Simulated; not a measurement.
# CoAu2Cr, r2SCAN: a self-consistent calculation at fixed positions

Program: an electronic-structure code (development build), plane waves with its own PAW datasets. The cell is a known structure type with other elements put in, then strained and with its atoms displaced. It was generated, and needn't be a real material.

## Input

Lengths are in Å, energies in eV and positions fractional. Keys for the starting density, mixing and convergence are left out.

```yaml
crystal:
  lattice:
    - [3.882205, -0.010434, 0.017345]
    - [-0.010434, 3.832053, 0.155102]
    - [0.017013, 0.152137, 3.836719]
  atoms:
    - { symbol: Co, position: [0.492001, 0.487684, 0.980742] }
    - { symbol: Au, position: [0.018548, 0.51377, 0.512656] }
    - { symbol: Au, position: [0.50872, 0.029663, 0.5098] }
    - { symbol: Cr, position: [0.004941, 0.011842, 0.987089] }
kpoints:
  mp_grid: { grid: [5, 5, 5], shift: [0.5, 0.5, 0.5] }
magnetization:
  spin_polarized: false
scf:
  occupations: { method: gaussian, width: 0.0104 }
  lower_state_search: "off"
hamiltonian:
  pseudopotentials: { kind: paw }
  xc: r2scan
basis:
  ecutwfc: 500
```

## Result

- Free energy: -34838.0725 eV per cell, -8709.5181 eV per atom (its zero depends on the PAW datasets)
- Energy extrapolated to zero smearing: -34838.0722 eV per cell
- Valence electrons: 69
- k-points at the start of the run: 63
- Spin: not polarised

Electrons near each atom are the smooth valence density's integral over a sphere (radii in Å: Co 1.39, Au 1.40, Cr 1.40). The spheres may overlap, only waves up to 11 Å⁻¹ are summed, and the values aren't ionic charges.

| Atom | Electrons |
|---|---|
| Co 1 | 16.71 |
| Au 2 | 18.17 |
| Au 3 | 18.19 |
| Cr 4 | 13.37 |

Long-wave Fourier components of the smooth valence density, as its integral over the cell times exp(-iG·r), in electrons:

| h k l | d, Å | Re | Im |
|---|---|---|---|
| 1 0 0 | 3.882 | -3.35 | -1.91 |
| 0 0 1 | 3.827 | -3.21 | 4.54 |
| 0 1 0 | 3.823 | -3.45 | -3.27 |
| 0 1 1 | 2.820 | -2.82 | -1.48 |
| 1 0 1 | 2.738 | -2.95 | -0.77 |
| 1 -1 0 | 2.732 | -0.63 | -1.03 |
| 1 1 0 | 2.716 | -0.28 | 5.31 |
| 1 0 -1 | 2.713 | -3.27 | 0.31 |
| 0 1 -1 | 2.603 | -3.25 | 0.37 |
| 1 1 1 | 2.284 | 34.3 | -2.53 |
| 1 -1 -1 | 2.279 | 35.0 | 0.22 |
| 1 -1 1 | 2.172 | 33.2 | 1.53 |
| 1 1 -1 | 2.151 | 32.7 | -3.62 |
| 2 0 0 | 1.941 | 28.7 | -1.73 |

This state isn't known to be the ground state.
